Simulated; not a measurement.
# Pb2Ga2O8, PBE: a self-consistent calculation at fixed positions

Program: an electronic-structure code (development build), plane waves with its own PAW datasets. The cell is a known structure type with other elements put in, then strained and with its atoms displaced. It was generated, and needn't be a real material.

## Input

Lengths are in Å, energies in eV and positions fractional. Keys for the starting density, mixing and convergence are left out.

```yaml
crystal:
  lattice:
    - [-0.015287, 4.696343, 0.077655]
    - [5.124773, -0.01673, 0.126677]
    - [-1.758081, 2.260231, -5.664621]
  atoms:
    - { symbol: Pb, position: [0.733782, 0.258385, 0.006739] }
    - { symbol: Pb, position: [0.26223, 0.741802, 0.997564] }
    - { symbol: Ga, position: [0.002192, 0.495412, 0.494731] }
    - { symbol: Ga, position: [0.513289, 0.991815, 0.508604] }
    - { symbol: O, position: [0.014005, 0.440243, 0.195079] }
    - { symbol: O, position: [0.227418, 0.05079, 0.794943] }
    - { symbol: O, position: [0.972282, 0.570046, 0.797686] }
    - { symbol: O, position: [0.776067, 0.942003, 0.204905] }
    - { symbol: O, position: [0.753014, 0.827832, 0.610334] }
    - { symbol: O, position: [0.360218, 0.692774, 0.398528] }
    - { symbol: O, position: [0.256072, 0.18433, 0.402356] }
    - { symbol: O, position: [0.637478, 0.325089, 0.603927] }
kpoints:
  mp_grid: { grid: [4, 4, 3], shift: [0.0, 0.0, 0.5] }
magnetization:
  spin_polarized: false
scf:
  occupations: { method: fermi_dirac }
  lower_state_search: "off"
hamiltonian:
  pseudopotentials: { kind: paw }
  xc: pbe
basis:
  ecutwfc: 420
```

## Result

- Free energy: -35903.3515 eV per cell, -2991.9460 eV per atom (its zero depends on the PAW datasets)
- Energy extrapolated to zero smearing: -35903.1581 eV per cell
- Valence electrons: 102
- k-points at the start of the run: 26
- Spin: not polarised

Electrons near each atom are the smooth valence density's integral over a sphere (radii in Å: Pb 1.40, Ga 1.40, O 0.95). The spheres may overlap, only waves up to 11 Å⁻¹ are summed, and the values aren't ionic charges.

| Atom | Electrons |
|---|---|
| Pb 1 | 11.90 |
| Pb 2 | 11.88 |
| Ga 3 | 14.06 |
| Ga 4 | 14.67 |
| O 5 | 5.67 |
| O 6 | 5.61 |
| O 7 | 5.63 |
| O 8 | 5.59 |
| O 9 | 5.64 |
| O 10 | 5.63 |
| O 11 | 5.58 |
| O 12 | 5.61 |

Long-wave Fourier components of the smooth valence density, as its integral over the cell times exp(-iG·r), in electrons:

| h k l | d, Å | Re | Im |
|---|---|---|---|
| 0 0 1 | 5.656 | -11.3 | 0.44 |
| 0 1 0 | 4.862 | -0.48 | 0.87 |
| 0 1 -1 | 4.450 | -0.41 | -1.14 |
| 1 0 0 | 4.388 | 3.41 | 1.10 |
| 1 0 1 | 4.286 | 5.35 | -1.20 |
| 1 -1 1 | 3.455 | 12.9 | -1.24 |
| 1 1 0 | 3.447 | -12.9 | 0.38 |
| 0 1 1 | 3.217 | -2.24 | 0.94 |
| 1 -1 0 | 3.096 | -32.5 | 0.53 |
| 1 1 1 | 3.019 | 31.5 | -0.40 |
| 1 0 -1 | 2.989 | 8.21 | 0.48 |
| 1 0 2 | 2.893 | 8.76 | 0.50 |
| 1 1 -1 | 2.874 | 26.0 | 0.28 |
| 0 1 -2 | 2.872 | 0.05 | 0.36 |

This state isn't known to be the ground state.
